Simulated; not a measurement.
# K2Si8Sn4, RPBE: a self-consistent calculation at fixed positions

Program: an electronic-structure code (development build), plane waves with its own PAW datasets. The cell is a known structure type with other elements put in, at an estimated volume, with no exact symmetry. It was generated, and needn't be a real material.

## Input

Lengths are in Å, energies in eV and positions fractional. Keys for the starting density, mixing and convergence are left out.

```yaml
crystal:
  lattice:
    - [-4.25092804, 4.26095047, 3.9102988]
    - [4.22648984, -4.23177588, 3.85230057]
    - [4.22852339, 4.20937123, -3.87873773]
  atoms:
    - { symbol: K, position: [0.454454, 0.017547, 0.519172] }
    - { symbol: K, position: [0.953576, 0.417442, 0.456254] }
    - { symbol: Si, position: [0.201198, 0.179522, 0.299804] }
    - { symbol: Si, position: [0.7947, 0.100602, 0.987383] }
    - { symbol: Si, position: [0.920513, 0.900764, 0.663064] }
    - { symbol: Si, position: [0.052785, 0.772859, 0.014627] }
    - { symbol: Si, position: [0.782009, 0.498103, 0.056227] }
    - { symbol: Si, position: [0.296862, 0.267083, 0.756258] }
    - { symbol: Si, position: [0.48859, 0.752869, 0.002604] }
    - { symbol: Si, position: [0.562607, 0.584611, 0.33177] }
    - { symbol: Sn, position: [0.667268, 0.634268, 0.717043] }
    - { symbol: Sn, position: [0.426123, 0.128139, 0.015344] }
    - { symbol: Sn, position: [0.871158, 0.843577, 0.223501] }
    - { symbol: Sn, position: [0.152972, 0.455635, 0.013994] }
kpoints:
  mp_grid: { grid: [3, 3, 3], shift: [0.5, 0.0, 0.5] }
magnetization:
  spin_polarized: false
scf:
  occupations: { method: fermi_dirac }
  lower_state_search: "off"
hamiltonian:
  pseudopotentials: { kind: paw }
  xc: rpbe
basis:
  ecutwfc: 420
```

## Result

- Free energy: -32310.9915 eV per cell, -2307.9280 eV per atom (its zero depends on the PAW datasets)
- Energy extrapolated to zero smearing: -32310.8877 eV per cell
- Valence electrons: 106
- k-points at the start of the run: 14
- Spin: not polarised

Electrons near each atom are the smooth valence density's integral over a sphere (radii in Å: K 1.40, Si 1.40, Sn 1.40). The spheres may overlap, only waves up to 11 Å⁻¹ are summed, and the values aren't ionic charges.

| Atom | Electrons |
|---|---|
| K 1 | 7.96 |
| K 2 | 7.93 |
| Si 3 | 3.43 |
| Si 4 | 3.30 |
| Si 5 | 3.54 |
| Si 6 | 3.86 |
| Si 7 | 3.97 |
| Si 8 | 3.37 |
| Si 9 | 3.47 |
| Si 10 | 3.46 |
| Sn 11 | 12.69 |
| Sn 12 | 12.44 |
| Sn 13 | 13.13 |
| Sn 14 | 12.47 |

Long-wave Fourier components of the smooth valence density, as its integral over the cell times exp(-iG·r), in electrons:

| h k l | d, Å | Re | Im |
|---|---|---|---|
| 1 -1 0 | 6.000 | 11.0 | -6.85 |
| 0 0 1 | 5.968 | 16.4 | -4.44 |
| 1 0 0 | 5.744 | -0.40 | 5.29 |
| 1 0 -1 | 5.736 | 1.41 | 1.85 |
| 0 1 -1 | 5.702 | -1.57 | 2.97 |
| 0 1 0 | 5.700 | -2.83 | 4.01 |
| 1 -1 1 | 4.235 | 1.04 | 2.86 |
| 1 -1 -1 | 4.227 | 0.09 | -0.39 |
| 1 1 -1 | 3.881 | -17.9 | 17.3 |
| 2 -1 0 | 3.422 | 6.06 | 28.0 |
| 2 -1 -1 | 3.418 | 8.62 | 15.8 |
| 1 0 1 | 3.403 | -1.57 | -21.0 |
| 1 0 -2 | 3.397 | -8.28 | -22.9 |
| 1 -2 1 | 3.396 | 1.62 | -19.4 |

This state isn't known to be the ground state.
